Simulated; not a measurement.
# NAuLi3, r2SCANh: a self-consistent calculation at fixed positions

Program: an electronic-structure code (development build), plane waves with its own PAW datasets. The cell is a known structure type with other elements put in, then strained and with its atoms displaced. It was generated, and needn't be a real material.

## Input

Lengths are in Å, energies in eV and positions fractional. Keys for the starting density, mixing and convergence are left out.

```yaml
crystal:
  lattice:
    - [3.920971, 0.003441, 0.015529]
    - [0.003441, 3.945585, 0.000525]
    - [0.015529, 0.000525, 3.93232]
  atoms:
    - { symbol: "N", position: [0.484855, 0.415503, 0.445019] }
    - { symbol: Au, position: [0.941373, 0.962592, 0.0252] }
    - { symbol: Li, position: [0.001291, 0.505821, 0.43855] }
    - { symbol: Li, position: [0.606386, 0.974915, 0.508229] }
    - { symbol: Li, position: [0.512052, 0.510562, 0.060002] }
kpoints:
  mp_grid: { grid: [3, 3, 3], shift: [0, 0, 0] }
magnetization:
  spin_polarized: false
scf:
  occupations: { method: fermi_dirac }
hamiltonian:
  pseudopotentials: { kind: paw }
  xc: r2scanh
basis:
  ecutwfc: 500
```

## Result

The hybrid ran on the mesh above. Its free energy and density were then corrected to a 5×5×5 mesh, by adding the change that an r2SCAN run showed between the two meshes.

- Free energy: -14161.6651 eV per cell, -2832.3330 eV per atom (its zero depends on the PAW datasets)
- Valence electrons: 33
- k-points at the start of the run: 14
- Spin: not polarised

Electrons near each atom are the smooth valence density's integral over a sphere (radii in Å: N 1.02, Au 1.40, Li 1.40). The spheres may overlap, only waves up to 11 Å⁻¹ are summed, and the values aren't ionic charges.

| Atom | Electrons |
|---|---|
| N 1 | 4.72 |
| Au 2 | 17.89 |
| Li 3 | 3.47 |
| Li 4 | 3.73 |
| Li 5 | 4.24 |

Long-wave Fourier components of the smooth valence density, as its integral over the cell times exp(-iG·r), in electrons:

| h k l | d, Å | Re | Im |
|---|---|---|---|
| 0 1 0 | 3.946 | 8.04 | 1.80 |
| 0 0 1 | 3.932 | 7.96 | -5.22 |
| 1 0 0 | 3.921 | 7.35 | 6.26 |
| 1 0 1 | 2.788 | 11.8 | 2.67 |
| 0 1 1 | 2.786 | 11.4 | 4.66 |
| 0 1 -1 | 2.785 | 11.5 | 3.17 |
| 1 1 0 | 2.784 | 10.1 | 8.94 |
| 1 -1 0 | 2.779 | 12.6 | 1.33 |
| 1 0 -1 | 2.766 | 10.7 | 3.83 |
| 1 1 1 | 2.278 | 10.7 | 0.53 |
| 1 -1 1 | 2.275 | 10.2 | -1.23 |
| 1 1 -1 | 2.266 | 8.29 | 4.31 |
| 1 -1 -1 | 2.264 | 10.6 | 3.15 |
| 0 2 0 | 1.973 | 11.5 | 4.98 |

This state isn't known to be the ground state.
